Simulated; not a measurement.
# C8Sc6Ir2, PBE: a self-consistent calculation at fixed positions

Program: an electronic-structure code (development build), plane waves with its own PAW datasets. The cell is strained, with displaced atoms. It was generated, and needn't be a real material.

## Input

Lengths are in Å, energies in eV and positions fractional. Keys for the starting density, mixing and convergence are left out.

```yaml
crystal:
  lattice:
    - [5.569871, 0.000797, 0.000124]
    - [2.784065, -6.087989, -0.00095]
    - [1.474251, -0.000682, -5.369751]
  atoms:
    - { symbol: C, position: [0.283496, 0.265594, 0.92181] }
    - { symbol: C, position: [0.446683, 0.263688, 0.070923] }
    - { symbol: C, position: [0.720747, 0.744307, 0.080659] }
    - { symbol: C, position: [0.552552, 0.742734, 0.914269] }
    - { symbol: C, position: [0.048008, 0.742777, 0.415103] }
    - { symbol: C, position: [0.200121, 0.753695, 0.570463] }
    - { symbol: C, position: [0.95438, 0.258454, 0.57858] }
    - { symbol: C, position: [0.797852, 0.256329, 0.419711] }
    - { symbol: Sc, position: [0.181058, 0.628366, 0.01256] }
    - { symbol: Sc, position: [0.814406, 0.36859, 0.994151] }
    - { symbol: Sc, position: [0.323357, 0.376889, 0.496984] }
    - { symbol: Sc, position: [0.686137, 0.61331, 0.522168] }
    - { symbol: Sc, position: [0.770722, 0.998278, 0.759822] }
    - { symbol: Sc, position: [0.234512, 0.998653, 0.234987] }
    - { symbol: Ir, position: [0.266444, 0.999245, 0.713347] }
    - { symbol: Ir, position: [0.72599, 0.005639, 0.278338] }
kpoints:
  mp_grid: { grid: [4, 3, 4], shift: [0.5, 0.0, 0.5] }
magnetization:
  spin_polarized: false
scf:
  occupations: { method: fermi_dirac }
  lower_state_search: "off"
hamiltonian:
  pseudopotentials: { kind: paw }
  xc: pbe
basis:
  ecutwfc: 420
```

## Result

- Free energy: -38700.5830 eV per cell, -2418.7864 eV per atom (its zero depends on the PAW datasets)
- Energy extrapolated to zero smearing: -38700.5339 eV per cell
- Valence electrons: 132
- k-points at the start of the run: 24
- Spin: not polarised

Electrons near each atom are the smooth valence density's integral over a sphere (radii in Å: C 1.06, Sc 1.40, Ir 1.40). The spheres may overlap, only waves up to 11 Å⁻¹ are summed, and the values aren't ionic charges.

| Atom | Electrons |
|---|---|
| C 1 | 4.22 |
| C 2 | 4.24 |
| C 3 | 4.06 |
| C 4 | 4.08 |
| C 5 | 4.27 |
| C 6 | 4.28 |
| C 7 | 4.28 |
| C 8 | 4.26 |
| Sc 9 | 9.94 |
| Sc 10 | 9.90 |
| Sc 11 | 9.93 |
| Sc 12 | 9.96 |
| Sc 13 | 10.06 |
| Sc 14 | 10.04 |
| Ir 15 | 16.39 |
| Ir 16 | 16.37 |

Long-wave Fourier components of the smooth valence density, as its integral over the cell times exp(-iG·r), in electrons:

| h k l | d, Å | Re | Im |
|---|---|---|---|
| 0 1 0 | 6.088 | 20.3 | -0.78 |
| 0 0 1 | 5.370 | -4.31 | 0.50 |
| 1 0 0 | 4.915 | -0.90 | 0.19 |
| 1 1 0 | 4.914 | 0.18 | 0.25 |
| 1 0 1 | 4.162 | 11.8 | 0.36 |
| 1 1 1 | 4.162 | 14.0 | 0.71 |
| 0 1 1 | 4.028 | -3.91 | -0.34 |
| 0 1 -1 | 4.027 | -3.04 | 0.77 |
| 1 0 -1 | 3.254 | -7.48 | 0.36 |
| 1 1 -1 | 3.254 | -13.4 | 1.16 |
| 1 -1 0 | 3.239 | -1.45 | -1.03 |
| 1 2 0 | 3.238 | -1.20 | -0.17 |
| 0 2 0 | 3.044 | 14.5 | 0.50 |
| 1 -1 1 | 2.992 | -7.90 | 3.34 |

This state isn't known to be the ground state.
